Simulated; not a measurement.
# Si4Sm2Nb2, PBE +U: a self-consistent calculation at fixed positions

Program: an electronic-structure code (development build), plane waves with its own PAW datasets. The cell is a known structure type with other elements put in, at an estimated volume. It was generated, and needn't be a real material.

## Input

Lengths are in Å, energies in eV and positions fractional. Keys for the starting density, mixing and convergence are left out.

```yaml
crystal:
  lattice:
    - [4.178005, 0.0, 0.0]
    - [2.089002, -8.903485, 0.0]
    - [0.0, 0.0, -4.09991]
  atoms:
    - { symbol: Si, position: [0.465, 0.07, 0.75] }
    - { symbol: Si, position: [0.535, 0.93, 0.25] }
    - { symbol: Sm, position: [0.1013, 0.7974, 0.75] }
    - { symbol: Sm, position: [0.8987, 0.2026, 0.25] }
    - { symbol: Si, position: [0.3246, 0.3508, 0.75] }
    - { symbol: Si, position: [0.6754, 0.6492, 0.25] }
    - { symbol: Nb, position: [0.751, 0.498, 0.75] }
    - { symbol: Nb, position: [0.249, 0.502, 0.25] }
kpoints:
  mp_grid: { grid: [5, 2, 5], shift: [0.0, 0.0, 0.0] }
magnetization:
  spin_polarized: false
scf:
  occupations: { method: fermi_dirac }
hamiltonian:
  pseudopotentials: { kind: paw }
  xc: pbe
  hubbard:
    projectors: all-electron-ortho-atomic
    sites: [{ species: Nb, l: d, u_eff: 3.52 }]
basis:
  ecutwfc: 420
```

## Result

- Free energy: -28123.3298 eV per cell, -3515.4162 eV per atom (its zero depends on the PAW datasets)
- Energy extrapolated to zero smearing: -28122.5677 eV per cell
- Valence electrons: 74
- k-points at the start of the run: 18
- Spin: not polarised

Electrons near each atom are the smooth valence density's integral over a sphere (radii in Å: Si 1.40, Sm 1.40, Nb 1.40). The spheres may overlap, only waves up to 11 Å⁻¹ are summed, and the values aren't ionic charges.

| Atom | Electrons |
|---|---|
| Si 1 | 3.44 |
| Si 2 | 3.44 |
| Sm 3 | 13.71 |
| Sm 4 | 13.71 |
| Si 5 | 3.95 |
| Si 6 | 3.95 |
| Nb 7 | 11.73 |
| Nb 8 | 11.73 |

Eigenvalues of the Hubbard occupation matrices (for one spin):

- Nb 7 4d: 0.33 0.43 0.44 0.48 0.59
- Nb 8 4d: 0.33 0.43 0.44 0.48 0.59

Long-wave Fourier components of the smooth valence density, as its integral over the cell times exp(-iG·r), in electrons:

| h k l | d, Å | Re | Im |
|---|---|---|---|
| 0 1 0 | 8.903 | -13.2 | 0.00 |
| 0 2 0 | 4.452 | 1.23 | 0.00 |
| 1 0 0 | 4.067 | 12.2 | 0.00 |
| 1 1 0 | 4.067 | 12.2 | 0.00 |
| 0 1 1 | 3.724 | -15.3 | 0.00 |
| 0 1 -1 | 3.724 | 15.3 | 0.00 |
| 1 2 0 | 3.417 | -6.02 | 0.00 |
| 1 -1 0 | 3.417 | -6.02 | 0.00 |
| 0 2 1 | 3.016 | -10.5 | 0.00 |
| 0 2 -1 | 3.016 | 10.5 | 0.00 |
| 0 3 0 | 2.968 | -24.1 | 0.00 |
| 1 0 1 | 2.888 | -0.97 | 0.00 |
| 1 0 -1 | 2.888 | 0.97 | 0.00 |
| 1 1 1 | 2.888 | 0.97 | 0.00 |

This state isn't known to be the ground state.
